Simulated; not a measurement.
# Li3AlBi2, a composed functional: a self-consistent calculation at fixed positions

Program: an electronic-structure code (development build), plane waves with its own PAW datasets. The cell is a known structure type with other elements put in, at an estimated volume. It was generated, and needn't be a real material.

## Input

Lengths are in Å, energies in eV and positions fractional. Keys for the starting density, mixing and convergence are left out.

```yaml
crystal:
  lattice:
    - [4.462243, 0.0, 0.0]
    - [-2.231121, 3.86442, 0.0]
    - [0.0, 0.0, 7.159996]
  atoms:
    - { symbol: Li, position: [0.3333, 0.6667, 0.646] }
    - { symbol: Li, position: [0.6667, 0.3333, 0.354] }
    - { symbol: Li, position: [0.0, 0.0, 0.5] }
    - { symbol: Al, position: [0.0, 0.0, 0.0] }
    - { symbol: Bi, position: [0.3333, 0.6667, 0.25575] }
    - { symbol: Bi, position: [0.6667, 0.3333, 0.74425] }
kpoints:
  mp_grid: { grid: [5, 5, 3], shift: [0.0, 0.0, 0.0] }
magnetization:
  spin_polarized: false
scf:
  occupations: { method: fermi_dirac }
  lower_state_search: "off"
hamiltonian:
  pseudopotentials: { kind: paw }
  xc:
    exchange: { pbe: { weight: 1.0, kappa: 0.754, mu: 0.1701 } }
    correlation: pbesol
basis:
  ecutwfc: 420
```

## Result

- Free energy: -25795.4087 eV per cell, -4299.2348 eV per atom (its zero depends on the PAW datasets)
- Energy extrapolated to zero smearing: -25795.3785 eV per cell
- Valence electrons: 42
- k-points at the start of the run: 24
- Spin: not polarised

Electrons near each atom are the smooth valence density's integral over a sphere (radii in Å: Li 1.40, Al 1.40, Bi 1.40). The spheres may overlap, only waves up to 11 Å⁻¹ are summed, and the values aren't ionic charges.

| Atom | Electrons |
|---|---|
| Li 1 | 2.93 |
| Li 2 | 2.93 |
| Li 3 | 2.65 |
| Al 4 | 1.66 |
| Bi 5 | 12.99 |
| Bi 6 | 12.99 |

Long-wave Fourier components of the smooth valence density, as its integral over the cell times exp(-iG·r), in electrons:

| h k l | d, Å | Re | Im |
|---|---|---|---|
| 0 0 1 | 7.160 | -4.61 | 0.00 |
| 1 0 0 | 3.864 | -8.99 | 0.00 |
| 0 1 0 | 3.864 | -8.99 | 0.00 |
| 1 -1 0 | 3.864 | -9.01 | 0.00 |
| 0 0 2 | 3.580 | -16.9 | 0.00 |
| 1 0 1 | 3.401 | -12.5 | 0.00 |
| 1 0 -1 | 3.401 | 13.1 | 0.00 |
| 0 1 1 | 3.401 | 13.1 | 0.00 |
| 0 1 -1 | 3.401 | -12.5 | 0.00 |
| 1 -1 1 | 3.401 | 13.1 | 0.00 |
| 1 -1 -1 | 3.401 | -12.5 | 0.00 |
| 0 1 2 | 2.626 | 11.0 | 0.00 |
| 0 1 -2 | 2.626 | 6.94 | 0.00 |
| 1 0 2 | 2.626 | 6.94 | 0.00 |

This state isn't known to be the ground state.
